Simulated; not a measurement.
# SiMg2, HSE06: a self-consistent calculation at fixed positions

Program: an electronic-structure code (development build), plane waves with its own PAW datasets. The cell is strained, with displaced atoms. It was generated, and needn't be a real material.

## Input

Lengths are in Å, energies in eV and positions fractional. Keys for the starting density, mixing and convergence are left out.

```yaml
crystal:
  lattice:
    - [-0.048062, 3.195282, 3.261585]
    - [3.205132, -0.012744, 3.226266]
    - [3.20774, 3.162571, -0.015352]
  atoms:
    - { symbol: Si, position: [0.054143, 0.989075, 0.952385] }
    - { symbol: Mg, position: [0.250449, 0.251357, 0.277222] }
    - { symbol: Mg, position: [0.745434, 0.778876, 0.747692] }
kpoints:
  mp_grid: { grid: [3, 3, 3], shift: [0, 0, 0] }
magnetization:
  spin_polarized: false
scf:
  occupations: { method: cold, width: 0.0149 }
hamiltonian:
  pseudopotentials: { kind: paw }
  xc: hse06
basis:
  ecutwfc: 420
```

## Result

The hybrid ran on the mesh above. Its free energy and density were then corrected to a 5×5×5 mesh, by adding the change that a PBE run showed between the two meshes.

- Free energy: -4484.7150 eV per cell, -1494.9050 eV per atom (its zero depends on the PAW datasets)
- Valence electrons: 24
- k-points at the start of the run: 14
- Spin: not polarised

Electrons near each atom are the smooth valence density's integral over a sphere (radii in Å: Si 1.40, Mg 1.40). The spheres may overlap, only waves up to 11 Å⁻¹ are summed, and the values aren't ionic charges.

| Atom | Electrons |
|---|---|
| Si 1 | 3.34 |
| Mg 2 | 8.92 |
| Mg 3 | 8.90 |

Long-wave Fourier components of the smooth valence density, as its integral over the cell times exp(-iG·r), in electrons:

| h k l | d, Å | Re | Im |
|---|---|---|---|
| 1 0 0 | 3.765 | 1.57 | -0.68 |
| 0 0 1 | 3.714 | 0.35 | 0.71 |
| 0 1 0 | 3.711 | 3.19 | 0.01 |
| 1 1 1 | 3.691 | 2.18 | 0.01 |
| 1 1 0 | 3.251 | -13.2 | 0.79 |
| 0 1 1 | 3.230 | -13.1 | 3.07 |
| 1 0 1 | 3.185 | -13.0 | 0.89 |
| 1 0 -1 | 2.309 | 12.6 | 1.02 |
| 1 -1 0 | 2.284 | 12.5 | 1.26 |
| 2 1 1 | 2.282 | 12.4 | -1.88 |
| 1 2 1 | 2.274 | 12.2 | -3.11 |
| 0 1 -1 | 2.268 | 12.3 | -0.25 |
| 1 1 2 | 2.252 | 12.0 | -2.85 |
| 2 1 0 | 1.970 | -0.74 | 0.11 |

This state isn't known to be the ground state.
